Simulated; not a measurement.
# Ni2As4, PBEsol: a self-consistent calculation at fixed positions

Program: an electronic-structure code (development build), plane waves with its own PAW datasets. The cell is a known structure type with other elements put in, at an estimated volume. It was generated, and needn't be a real material.

## Input

Lengths are in Å, energies in eV and positions fractional. Keys for the starting density, mixing and convergence are left out.

```yaml
crystal:
  lattice:
    - [5.232987, 0.0, 0.0]
    - [0.0, 6.045473, 0.0]
    - [0.0, 0.0, 2.989029]
  atoms:
    - { symbol: Ni, position: [0.0, 0.0, 0.0] }
    - { symbol: Ni, position: [0.5, 0.5, 0.5] }
    - { symbol: As, position: [0.1614, 0.3725, 0.0] }
    - { symbol: As, position: [0.8386, 0.6275, 0.0] }
    - { symbol: As, position: [0.6614, 0.1275, 0.5] }
    - { symbol: As, position: [0.3386, 0.8725, 0.5] }
kpoints:
  mp_grid: { grid: [4, 3, 6], shift: [0.5, 0.0, 0.5] }
magnetization:
  spin_polarized: false
scf:
  occupations: { method: fermi_dirac }
  lower_state_search: "off"
hamiltonian:
  pseudopotentials: { kind: paw }
  xc: pbesol
basis:
  ecutwfc: 420
```

## Result

- Free energy: -30863.0012 eV per cell, -5143.8335 eV per atom (its zero depends on the PAW datasets)
- Energy extrapolated to zero smearing: -30862.9382 eV per cell
- Valence electrons: 96
- k-points at the start of the run: 12
- Spin: not polarised

Electrons near each atom are the smooth valence density's integral over a sphere (radii in Å: Ni 1.38, As 1.40). The spheres may overlap, only waves up to 11 Å⁻¹ are summed, and the values aren't ionic charges.

| Atom | Electrons |
|---|---|
| Ni 1 | 17.95 |
| Ni 2 | 17.95 |
| As 3 | 14.26 |
| As 4 | 14.26 |
| As 5 | 14.26 |
| As 6 | 14.26 |

Long-wave Fourier components of the smooth valence density, as its integral over the cell times exp(-iG·r), in electrons:

| h k l | d, Å | Re | Im |
|---|---|---|---|
| 1 1 0 | 3.957 | 13.3 | 0.00 |
| 1 -1 0 | 3.957 | 13.3 | 0.00 |
| 0 2 0 | 3.023 | 26.0 | 0.00 |
| 0 1 1 | 2.679 | -0.16 | 0.00 |
| 0 1 -1 | 2.679 | -0.16 | 0.00 |
| 1 2 0 | 2.617 | 30.8 | 0.00 |
| 1 -2 0 | 2.617 | -30.8 | 0.00 |
| 2 0 0 | 2.616 | 9.20 | 0.00 |
| 1 0 1 | 2.595 | 44.3 | 0.00 |
| 1 0 -1 | 2.595 | 44.3 | 0.00 |
| 2 1 0 | 2.401 | -21.9 | 0.00 |
| 2 -1 0 | 2.401 | 21.9 | 0.00 |
| 1 1 1 | 2.385 | -20.6 | 0.00 |
| 1 1 -1 | 2.385 | -20.6 | 0.00 |

This state isn't known to be the ground state.
